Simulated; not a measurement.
# O8As4Rb4, r2SCAN: a self-consistent calculation at fixed positions

Program: an electronic-structure code (development build), plane waves with its own PAW datasets. The cell is strained, with displaced atoms. It was generated, and needn't be a real material.

## Input

Lengths are in Å, energies in eV and positions fractional. Keys for the starting density, mixing and convergence are left out.

```yaml
crystal:
  lattice:
    - [7.569778, 0.045364, -0.153029]
    - [0.048193, 7.653861, 0.079193]
    - [-0.113477, 0.055277, 5.346499]
  atoms:
    - { symbol: O, position: [0.285181, 0.036859, 0.229045] }
    - { symbol: O, position: [0.736204, 0.943486, 0.727009] }
    - { symbol: O, position: [0.254406, 0.451997, 0.733541] }
    - { symbol: O, position: [0.737578, 0.554521, 0.245114] }
    - { symbol: As, position: [0.145923, 0.868147, 0.256567] }
    - { symbol: As, position: [0.857699, 0.137758, 0.756108] }
    - { symbol: As, position: [0.146348, 0.632111, 0.752959] }
    - { symbol: As, position: [0.859093, 0.356048, 0.24155] }
    - { symbol: Rb, position: [0.373572, 0.402923, 0.259112] }
    - { symbol: Rb, position: [0.649914, 0.591353, 0.748655] }
    - { symbol: Rb, position: [0.348388, 0.094893, 0.733371] }
    - { symbol: Rb, position: [0.642127, 0.903882, 0.242052] }
    - { symbol: O, position: [0.259075, 0.74642, 0.00438] }
    - { symbol: O, position: [0.727936, 0.252537, 0.479976] }
    - { symbol: O, position: [0.735575, 0.241212, 0.982604] }
    - { symbol: O, position: [0.267958, 0.74917, 0.511295] }
kpoints:
  mp_grid: { grid: [3, 3, 4], shift: [0.0, 0.0, 0.5] }
magnetization:
  spin_polarized: false
scf:
  occupations: { method: fermi_dirac }
  lower_state_search: "off"
hamiltonian:
  pseudopotentials: { kind: paw }
  xc: r2scan
basis:
  ecutwfc: 500
```

## Result

- Free energy: -37123.5889 eV per cell, -2320.2243 eV per atom (its zero depends on the PAW datasets)
- Energy extrapolated to zero smearing: -37123.5889 eV per cell
- Valence electrons: 144
- k-points at the start of the run: 18
- Spin: not polarised

Electrons near each atom are the smooth valence density's integral over a sphere (radii in Å: O 0.95, As 1.40, Rb 1.40). The spheres may overlap, only waves up to 11 Å⁻¹ are summed, and the values aren't ionic charges.

| Atom | Electrons |
|---|---|
| O 1 | 5.79 |
| O 2 | 5.71 |
| O 3 | 5.88 |
| O 4 | 5.71 |
| As 5 | 15.20 |
| As 6 | 15.10 |
| As 7 | 15.72 |
| As 8 | 14.98 |
| Rb 9 | 7.48 |
| Rb 10 | 7.50 |
| Rb 11 | 7.50 |
| Rb 12 | 7.51 |
| O 13 | 5.78 |
| O 14 | 5.75 |
| O 15 | 5.82 |
| O 16 | 5.79 |

Long-wave Fourier components of the smooth valence density, as the integral over the cell of the density times exp(-iG·r), in electrons:

| h k l | d, Å | Re | Im |
|---|---|---|---|
| 0 1 0 | 7.652 | 0.54 | -0.16 |
| 1 0 0 | 7.564 | 10.1 | 0.06 |
| 1 1 0 | 5.415 | 33.2 | -0.43 |
| 1 -1 0 | 5.345 | -34.0 | 0.14 |
| 0 0 1 | 5.342 | -0.42 | 0.13 |
| 1 0 -1 | 4.452 | 0.55 | -0.69 |
| 0 1 1 | 4.424 | -0.15 | -1.92 |
| 0 1 -1 | 4.338 | 0.38 | 0.84 |
| 1 0 1 | 4.281 | 2.29 | 3.09 |
| 1 -1 -1 | 3.865 | 27.4 | -0.50 |
| 1 1 -1 | 3.832 | 28.9 | -1.08 |
| 0 2 0 | 3.826 | -2.01 | 0.04 |
| 2 0 0 | 3.782 | -54.4 | 0.60 |
| 1 1 1 | 3.775 | -27.8 | -2.53 |

This state isn't known to be the ground state.
